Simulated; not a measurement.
# Si6Ag4Li6, LDA: a self-consistent calculation at fixed positions

Program: an electronic-structure code (development build), plane waves with its own PAW datasets. The cell is a known structure type with other elements put in, at an estimated volume, with no exact symmetry. It was generated, and needn't be a real material.

## Input

Lengths are in Å, energies in eV and positions fractional. Keys for the starting density, mixing and convergence are left out.

```yaml
crystal:
  lattice:
    - [6.25241177, -0.00460281, 0.00182473]
    - [-0.00460281, 6.17765753, 0.03099613]
    - [0.00185712, 0.03155377, 6.2625242]
  atoms:
    - { symbol: Si, position: [0.263909, 0.214212, 0.251696] }
    - { symbol: Si, position: [0.261223, 0.257805, 0.759522] }
    - { symbol: Si, position: [0.756652, 0.819356, 0.714381] }
    - { symbol: Si, position: [0.733051, 0.723654, 0.223149] }
    - { symbol: Ag, position: [0.015378, 0.96853, 0.00385] }
    - { symbol: Ag, position: [0.444736, 0.027884, 0.535675] }
    - { symbol: Ag, position: [0.502086, 0.475651, 0.007119] }
    - { symbol: Ag, position: [0.9892, 0.527975, 0.443305] }
    - { symbol: Li, position: [0.998663, 0.007906, 0.501006] }
    - { symbol: Li, position: [0.485182, 0.992668, 0.020365] }
    - { symbol: Li, position: [0.475045, 0.500623, 0.548475] }
    - { symbol: Li, position: [0.008012, 0.458032, 0.988591] }
    - { symbol: Si, position: [0.220522, 0.738729, 0.258135] }
    - { symbol: Si, position: [0.75096, 0.240172, 0.774205] }
    - { symbol: Li, position: [0.746285, 0.244309, 0.238394] }
    - { symbol: Li, position: [0.315944, 0.734229, 0.766764] }
kpoints:
  mp_grid: { grid: [3, 3, 3], shift: [0.0, 0.5, 0.0] }
magnetization:
  spin_polarized: false
scf:
  occupations: { method: fermi_dirac }
  lower_state_search: "off"
hamiltonian:
  pseudopotentials: { kind: paw }
  xc: lda
basis:
  ecutwfc: 420
```

## Result

- Free energy: -34694.0616 eV per cell, -2168.3789 eV per atom (its zero depends on the PAW datasets)
- Energy extrapolated to zero smearing: -34694.0010 eV per cell
- Valence electrons: 118
- k-points at the start of the run: 14
- Spin: not polarised

Electrons near each atom are the smooth valence density's integral over a sphere (radii in Å: Si 1.40, Ag 1.40, Li 1.40). The spheres may overlap, only waves up to 11 Å⁻¹ are summed, and the values aren't ionic charges.

| Atom | Electrons |
|---|---|
| Si 1 | 3.29 |
| Si 2 | 3.37 |
| Si 3 | 3.20 |
| Si 4 | 3.22 |
| Ag 5 | 18.28 |
| Ag 6 | 18.41 |
| Ag 7 | 18.31 |
| Ag 8 | 18.32 |
| Li 9 | 3.01 |
| Li 10 | 3.01 |
| Li 11 | 2.90 |
| Li 12 | 2.92 |
| Si 13 | 3.40 |
| Si 14 | 3.18 |
| Li 15 | 2.80 |
| Li 16 | 2.94 |

Long-wave Fourier components of the smooth valence density, as its integral over the cell times exp(-iG·r), in electrons:

| h k l | d, Å | Re | Im |
|---|---|---|---|
| 0 0 1 | 6.262 | 2.33 | -2.76 |
| 1 0 0 | 6.252 | -0.24 | -6.56 |
| 0 1 0 | 6.177 | 1.04 | -0.14 |
| 1 0 1 | 4.426 | 0.84 | -6.40 |
| 1 0 -1 | 4.423 | -2.22 | 12.5 |
| 0 1 1 | 4.420 | 0.71 | 8.40 |
| 1 -1 0 | 4.398 | 1.70 | -16.4 |
| 1 1 0 | 4.391 | 0.38 | 2.66 |
| 0 1 -1 | 4.376 | -2.67 | -8.71 |
| 1 -1 -1 | 3.610 | 46.3 | 1.63 |
| 1 1 1 | 3.608 | 47.9 | 4.76 |
| 1 -1 1 | 3.587 | 41.3 | 5.87 |
| 1 1 -1 | 3.583 | 46.6 | 1.40 |
| 0 0 2 | 3.131 | 43.9 | -0.47 |

This state isn't known to be the ground state.
